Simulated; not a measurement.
# In2Se4Hg2, PBE: a self-consistent calculation at fixed positions

Program: an electronic-structure code (development build), plane waves with its own PAW datasets. The cell is a known structure type with other elements put in, then strained and with its atoms displaced. It was generated, and needn't be a real material.

## Input

Lengths are in Å, energies in eV and positions fractional. Keys for the starting density, mixing and convergence are left out.

```yaml
crystal:
  lattice:
    - [-4.014035, 4.128044, 3.506387]
    - [3.990263, -4.098992, 3.444047]
    - [4.038235, 4.123193, -3.472102]
  atoms:
    - { symbol: In, position: [0.710162, 0.194754, 0.477221] }
    - { symbol: In, position: [0.248677, 0.72782, 0.505948] }
    - { symbol: Se, position: [0.693114, 0.145429, 0.842382] }
    - { symbol: Se, position: [0.179181, 0.31848, 0.496786] }
    - { symbol: Se, position: [0.304698, 0.783457, 0.141598] }
    - { symbol: Se, position: [0.816943, 0.673672, 0.507683] }
    - { symbol: Hg, position: [0.26934, 0.253912, 0.017892] }
    - { symbol: Hg, position: [0.755945, 0.755107, 0.000517] }
kpoints:
  mp_grid: { grid: [4, 4, 3], shift: [0.0, 0.0, 0.0] }
magnetization:
  spin_polarized: false
scf:
  occupations: { method: fermi_dirac }
  lower_state_search: "off"
hamiltonian:
  pseudopotentials: { kind: paw }
  xc: pbe
basis:
  ecutwfc: 420
```

## Result

- Free energy: -60700.2265 eV per cell, -7587.5283 eV per atom (its zero depends on the PAW datasets)
- Energy extrapolated to zero smearing: -60700.1597 eV per cell
- Valence electrons: 130
- k-points at the start of the run: 26
- Spin: not polarised

Electrons near each atom are the smooth valence density's integral over a sphere (radii in Å: In 1.40, Se 1.40, Hg 1.40). The spheres may overlap, only waves up to 11 Å⁻¹ are summed, and the values aren't ionic charges.

| Atom | Electrons |
|---|---|
| In 1 | 11.39 |
| In 2 | 11.44 |
| Se 3 | 14.90 |
| Se 4 | 14.89 |
| Se 5 | 14.91 |
| Se 6 | 14.78 |
| Hg 7 | 18.39 |
| Hg 8 | 18.39 |

Long-wave Fourier components of the smooth valence density, as its integral over the cell times exp(-iG·r), in electrons:

| h k l | d, Å | Re | Im |
|---|---|---|---|
| 0 0 1 | 5.771 | 1.41 | -1.89 |
| 1 -1 0 | 5.737 | 3.43 | 6.54 |
| 1 0 0 | 5.338 | -1.82 | -0.14 |
| 0 1 -1 | 5.294 | 1.46 | -1.83 |
| 1 0 -1 | 5.273 | 5.72 | -0.90 |
| 0 1 0 | 5.237 | 1.39 | 2.80 |
| 1 -1 1 | 4.125 | 16.9 | -1.32 |
| 1 -1 -1 | 4.014 | 19.1 | 0.57 |
| 1 1 -1 | 3.475 | 3.14 | 1.55 |
| 1 0 1 | 3.257 | -31.6 | -0.26 |
| 2 -1 0 | 3.253 | 28.0 | -0.95 |
| 0 1 -2 | 3.245 | -32.2 | -3.28 |
| 1 -2 1 | 3.225 | 33.7 | -4.92 |
| 1 0 -2 | 3.213 | 33.4 | -1.72 |

This state isn't known to be the ground state.
